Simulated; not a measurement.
# CH4, PBE: a self-consistent calculation at fixed positions

Program: an electronic-structure code (development build), plane waves with its own PAW datasets. The system is an isolated atom, molecule or cluster in a periodic box.

## Input

Lengths are in Å, energies in eV and positions fractional. Keys for the starting density, mixing and convergence are left out.

```yaml
crystal:
  lattice:
    - [9.252182, 0.0, 0.0]
    - [0.0, 9.141945, 0.0]
    - [0.0, 0.0, 9.084897]
  atoms:
    - { symbol: C, position: [0.494161277, 0.485528319, 0.532830724] }
    - { symbol: H, position: [0.592648906, 0.437334753, 0.57324218] }
    - { symbol: H, position: [0.47199512, 0.587736948, 0.585148168] }
    - { symbol: H, position: [0.505555549, 0.503147064, 0.414851832] }
    - { symbol: H, position: [0.407351094, 0.412263052, 0.552832218] }
kpoints:
  mp_grid: { grid: [1, 1, 1], shift: [0.0, 0.0, 0.0] }
magnetization:
  spin_polarized: false
scf:
  occupations: { method: fixed }
  lower_state_search: "off"
hamiltonian:
  pseudopotentials: { kind: paw }
  xc: pbe
basis:
  ecutwfc: 420
```

## Result

- Free energy: -315.6664 eV per cell, -63.1333 eV per atom (its zero depends on the PAW datasets)
- Valence electrons: 8
- k-points at the start of the run: 1
- Spin: not polarised

Electrons near each atom are the smooth valence density's integral over a sphere (radii in Å: C 1.06, H 0.66). The spheres may overlap, only waves up to 11 Å⁻¹ are summed, and the values aren't ionic charges.

| Atom | Electrons |
|---|---|
| C 1 | 4.67 |
| H 2 | 0.89 |
| H 3 | 0.90 |
| H 4 | 0.87 |
| H 5 | 0.91 |

Long-wave Fourier components of the smooth valence density, as its integral over the cell times exp(-iG·r), in electrons:

| h k l | d, Å | Re | Im |
|---|---|---|---|
| 1 0 0 | 9.252 | -7.28 | -0.27 |
| 0 1 0 | 9.142 | -7.23 | -0.69 |
| 0 0 1 | 9.085 | -7.10 | 1.50 |
| 1 1 0 | 6.503 | 6.60 | 0.74 |
| 1 -1 0 | 6.503 | 6.61 | -0.34 |
| 1 0 1 | 6.482 | 6.53 | -1.06 |
| 1 0 -1 | 6.482 | 6.41 | 1.58 |
| 0 1 1 | 6.444 | 6.57 | -0.65 |
| 0 1 -1 | 6.444 | 6.29 | 1.94 |
| 1 1 1 | 5.288 | -6.00 | 0.45 |
| 1 1 -1 | 5.288 | -5.73 | -1.88 |
| 1 -1 1 | 5.288 | -5.85 | 1.42 |
| 1 -1 -1 | 5.288 | -5.95 | -0.79 |
| 2 0 0 | 4.626 | 5.51 | 0.46 |

This state isn't known to be the ground state.
